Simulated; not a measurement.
# CaCrP2O6, PBE +U: a self-consistent calculation at fixed positions

Program: an electronic-structure code (development build), plane waves with its own PAW datasets. The cell is a known structure type with other elements put in, at an estimated volume. It was generated, and needn't be a real material.

## Input

Lengths are in Å, energies in eV and positions fractional. Keys for the starting density, mixing and convergence are left out.

```yaml
crystal:
  lattice:
    - [2.52007033, 4.36488176, 0.0]
    - [-2.52007033, 4.36488176, 0.0]
    - [0.0, -2.9099215, 5.65275812]
  atoms:
    - { symbol: Ca, position: [0.0, 0.0, 0.0] }
    - { symbol: Cr, position: [0.5, 0.5, 0.5], spin: 3.0 }
    - { symbol: P, position: [0.24327, 0.24327, 0.72981] }
    - { symbol: P, position: [0.75673, 0.75673, 0.27019] }
    - { symbol: O, position: [0.4889, 0.9623, 0.7329] }
    - { symbol: O, position: [0.2817, 0.4889, 0.7329] }
    - { symbol: O, position: [0.9623, 0.2817, 0.7329] }
    - { symbol: O, position: [0.5111, 0.0377, 0.2671] }
    - { symbol: O, position: [0.7183, 0.5111, 0.2671] }
    - { symbol: O, position: [0.0377, 0.7183, 0.2671] }
kpoints:
  mp_grid: { grid: [4, 4, 3], shift: [0.0, 0.0, 0.0] }
magnetization:
  spin_polarized: true
scf:
  occupations: { method: gaussian, width: 0.1208 }
hamiltonian:
  pseudopotentials: { kind: paw }
  xc: pbe
  hubbard:
    projectors: all-electron-ortho-atomic
    sites: [{ species: Cr, l: d, u: 6.91, j: 0.58 }]
    double_counting: amf
basis:
  ecutwfc: 420
```

## Result

- Free energy: -10110.0652 eV per cell, -1011.0065 eV per atom (its zero depends on the PAW datasets)
- Energy extrapolated to zero smearing: -10110.0573 eV per cell
- Valence electrons: 70
- k-points at the start of the run: 26
- Spin: collinear
- Total spin moment of the cell: about 1.3 μB

Electrons near each atom are the smooth valence density's integral over a sphere (radii in Å: Ca 1.40, Cr 1.40, P 1.39, O 0.95). The spheres may overlap, only waves up to 11 Å⁻¹ are summed, and the values aren't ionic charges. The spin moments are the program's own, from other spheres that don't overlap.

| Atom | Electrons | Spin moment, μB |
|---|---|---|
| Ca 1 | 8.35 | 0.02 |
| Cr 2 | 13.33 | 0.72 |
| P 3 | 11.96 | 0.01 |
| P 4 | 11.96 | 0.01 |
| O 5 | 6.13 | 0.01 |
| O 6 | 6.13 | 0.01 |
| O 7 | 6.13 | 0.01 |
| O 8 | 6.13 | 0.01 |
| O 9 | 6.13 | 0.01 |
| O 10 | 6.13 | 0.01 |

Eigenvalues of the Hubbard occupation matrices (spin up; spin down):

- Cr 2 3d: 0.04 0.04 0.96 0.96 0.99; 0.02 0.05 0.05 0.99 0.99

Long-wave Fourier components of the smooth valence density, as its integral over the cell times exp(-iG·r), in electrons:

| h k l | d, Å | Re | Im |
|---|---|---|---|
| 0 0 1 | 5.653 | -8.81 | 0.00 |
| 1 0 0 | 4.227 | -6.41 | 0.00 |
| 0 1 0 | 4.227 | -6.41 | 0.00 |
| 1 1 -1 | 4.227 | -6.41 | 0.00 |
| 0 1 -1 | 3.881 | 4.63 | 0.00 |
| 1 0 -1 | 3.881 | 4.63 | 0.00 |
| 1 1 0 | 3.881 | 4.63 | 0.00 |
| 1 0 1 | 3.041 | 26.2 | 0.00 |
| 0 1 1 | 3.041 | 26.2 | 0.00 |
| 1 1 -2 | 3.041 | 26.2 | 0.00 |
| 0 0 2 | 2.826 | -13.8 | 0.00 |
| 0 1 -2 | 2.678 | -0.04 | 0.00 |
| 1 0 -2 | 2.678 | -0.04 | 0.00 |
| 1 1 1 | 2.678 | -0.04 | 0.00 |

This state isn't known to be the ground state.
